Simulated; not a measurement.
# Na2Se, r2SCAN: a self-consistent calculation at fixed positions

Program: an electronic-structure code (development build), plane waves with its own PAW datasets. The cell is strained, with displaced atoms. It was generated, and needn't be a real material.

## Input

Lengths are in Å, energies in eV and positions fractional. Keys for the starting density, mixing and convergence are left out.

```yaml
crystal:
  lattice:
    - [-0.071176, 3.316516, 3.537952]
    - [3.217086, 0.117194, 3.349582]
    - [3.290866, 3.201926, 0.043414]
  atoms:
    - { symbol: Na, position: [0.262234, 0.260705, 0.243774] }
    - { symbol: Na, position: [0.753039, 0.761254, 0.739518] }
    - { symbol: Se, position: [0.98621, 0.011316, 0.995087] }
kpoints:
  mp_grid: { grid: [5, 5, 5], shift: [0.5, 0.5, 0.5] }
magnetization:
  spin_polarized: false
scf:
  occupations: { method: fermi_dirac }
  lower_state_search: "off"
hamiltonian:
  pseudopotentials: { kind: paw }
  xc: r2scan
basis:
  ecutwfc: 500
```

## Result

- Free energy: -8459.0369 eV per cell, -2819.6790 eV per atom (its zero depends on the PAW datasets)
- Energy extrapolated to zero smearing: -8459.0369 eV per cell
- Valence electrons: 34
- k-points at the start of the run: 63
- Spin: not polarised

Electrons near each atom are the smooth valence density's integral over a sphere (radii in Å: Na 1.40, Se 1.40). The spheres may overlap, only waves up to 11 Å⁻¹ are summed, and the values aren't ionic charges.

| Atom | Electrons |
|---|---|
| Na 1 | 8.33 |
| Na 2 | 8.34 |
| Se 3 | 15.13 |

Long-wave Fourier components of the smooth valence density, as the integral over the cell of the density times exp(-iG·r), in electrons:

| h k l | d, Å | Re | Im |
|---|---|---|---|
| 1 0 0 | 3.950 | 12.4 | 1.14 |
| 1 1 1 | 3.845 | 13.3 | 0.56 |
| 0 0 1 | 3.774 | 12.4 | 0.38 |
| 0 1 0 | 3.667 | 12.4 | -0.88 |
| 1 1 0 | 3.413 | -1.97 | 1.82 |
| 0 1 1 | 3.287 | -2.18 | -0.24 |
| 1 0 1 | 3.195 | -2.32 | 1.28 |
| 1 0 -1 | 2.421 | 21.2 | -0.69 |
| 2 1 1 | 2.418 | 21.1 | -0.13 |
| 1 2 1 | 2.318 | 20.5 | -1.78 |
| 1 1 2 | 2.295 | 20.5 | 0.54 |
| 1 -1 0 | 2.288 | 20.3 | 1.62 |
| 0 1 -1 | 2.255 | 20.1 | -2.28 |
| 2 1 0 | 2.106 | 8.65 | 0.73 |

This state isn't known to be the ground state.
